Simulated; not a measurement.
# HgTiO3, PBE0: a self-consistent calculation at fixed positions

Program: an electronic-structure code (development build), plane waves with its own PAW datasets. The cell is a known structure type with other elements put in, at an estimated volume. It was generated, and needn't be a real material.

## Input

Lengths are in Å, energies in eV and positions fractional. Keys for the starting density, mixing and convergence are left out.

```yaml
crystal:
  lattice:
    - [3.82278726, 0.0, 0.0]
    - [0.0, 3.82278726, 0.0]
    - [0.0, 0.0, 3.91643064]
  atoms:
    - { symbol: Hg, position: [0.0, 0.0, 0.0] }
    - { symbol: Ti, position: [0.5, 0.5, 0.525], spin: 1.0 }
    - { symbol: O, position: [0.5, 0.5, 0.072] }
    - { symbol: O, position: [0.5, 0.0, 0.572] }
    - { symbol: O, position: [0.0, 0.5, 0.572] }
kpoints:
  mp_grid: { grid: [3, 3, 3], shift: [0, 0, 0] }
magnetization:
  spin_polarized: true
scf:
  occupations: { method: fermi_dirac }
hamiltonian:
  pseudopotentials: { kind: paw }
  xc: pbe0
basis:
  ecutwfc: 420
```

## Result

The hybrid ran on the mesh above. Its free energy and density were then corrected to a 5×5×5 mesh, by adding the change that a PBE run showed between the two meshes.

- Free energy: -18016.2634 eV per cell, -3603.2527 eV per atom (its zero depends on the PAW datasets)
- Valence electrons: 50
- k-points at the start of the run: 6
- Spin: collinear, with every site's spin moment under 0.01 μB

Electrons near each atom are the smooth valence density's integral over a sphere (radii in Å: Hg 1.40, Ti 1.40, O 0.95). The spheres may overlap, only waves up to 11 Å⁻¹ are summed, and the values aren't ionic charges.

| Atom | Electrons |
|---|---|
| Hg 1 | 18.19 |
| Ti 2 | 12.36 |
| O 3 | 5.76 |
| O 4 | 5.77 |
| O 5 | 5.77 |

Long-wave Fourier components of the smooth valence density, as its integral over the cell times exp(-iG·r), in electrons:

| h k l | d, Å | Re | Im |
|---|---|---|---|
| 0 0 1 | 3.916 | 1.79 | 3.58 |
| 0 1 0 | 3.823 | 1.17 | 0.00 |
| 1 0 0 | 3.823 | 1.17 | 0.00 |
| 0 1 1 | 2.736 | 14.2 | 0.87 |
| 0 1 -1 | 2.736 | 14.2 | -0.87 |
| 1 0 1 | 2.736 | 14.2 | 0.87 |
| 1 0 -1 | 2.736 | 14.2 | -0.87 |
| 1 1 0 | 2.703 | 13.7 | 0.00 |
| 1 -1 0 | 2.703 | 13.7 | 0.00 |
| 1 1 1 | 2.225 | 13.3 | -3.75 |
| 1 1 -1 | 2.225 | 13.3 | 3.75 |
| 1 -1 1 | 2.225 | 13.3 | -3.75 |
| 1 -1 -1 | 2.225 | 13.3 | 3.75 |
| 0 0 2 | 1.958 | 17.5 | -8.43 |

This state isn't known to be the ground state. A hybrid can settle in a wrong state on a partly filled d or f shell, so these values are doubtful.
